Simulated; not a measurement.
# SeY, a composed functional: a self-consistent calculation at fixed positions

Program: an electronic-structure code (development build), plane waves with its own PAW datasets. The cell matches entry 1538958 of the Crystallography Open Database, at 1.001 times its volume per atom.

## Input

Lengths are in Å, energies in eV and positions fractional. Keys for the starting density, mixing and convergence are left out.

```yaml
crystal:
  lattice:
    - [0.0, 2.85271087, 2.85271087]
    - [2.85271087, 0.0, 2.85271087]
    - [2.85271087, 2.85271087, 0.0]
  atoms:
    - { symbol: Se, position: [0.0, 0.0, 0.0] }
    - { symbol: "Y", position: [0.5, 0.5, 0.5] }
kpoints:
  mp_grid: { grid: [6, 6, 6], shift: [0.0, 0.0, 0.0] }
magnetization:
  spin_polarized: false
scf:
  occupations: { method: gaussian, width: 0.0208 }
hamiltonian:
  pseudopotentials: { kind: paw }
  xc:
    exchange: { pbe: { weight: 1.0, kappa: 1.286, mu: 0.2416 } }
    correlation: { lyp: 1.0 }
basis:
  ecutwfc: 420
```

## Result

- Free energy: -9355.8069 eV per cell, -4677.9034 eV per atom (its zero depends on the PAW datasets)
- Energy extrapolated to zero smearing: -9355.8067 eV per cell
- Valence electrons: 27
- k-points at the start of the run: 16
- Spin: not polarised

Electrons near each atom are the smooth valence density's integral over a sphere (radii in Å: Se 1.40, Y 1.40). The spheres may overlap, only waves up to 11 Å⁻¹ are summed, and the values aren't ionic charges.

| Atom | Electrons |
|---|---|
| Se 1 | 15.32 |
| Y 2 | 8.90 |

Long-wave Fourier components of the smooth valence density, as its integral over the cell times exp(-iG·r), in electrons:

| h k l | d, Å | Re | Im |
|---|---|---|---|
| 0 0 1 | 3.294 | 5.79 | 0.00 |
| 0 1 0 | 3.294 | 5.79 | 0.00 |
| 1 0 0 | 3.294 | 5.79 | 0.00 |
| 1 1 1 | 3.294 | 5.79 | 0.00 |
| 0 1 1 | 2.853 | 15.5 | 0.00 |
| 1 0 1 | 2.853 | 15.5 | 0.00 |
| 1 1 0 | 2.853 | 15.5 | 0.00 |
| 0 1 -1 | 2.017 | 10.7 | 0.00 |
| 1 0 -1 | 2.017 | 10.7 | 0.00 |
| 1 -1 0 | 2.017 | 10.7 | 0.00 |
| 1 2 1 | 2.017 | 10.7 | 0.00 |
| 2 1 1 | 2.017 | 10.7 | 0.00 |
| 1 1 2 | 2.017 | 10.7 | 0.00 |
| 0 1 2 | 1.720 | 4.58 | 0.00 |

This state isn't known to be the ground state.
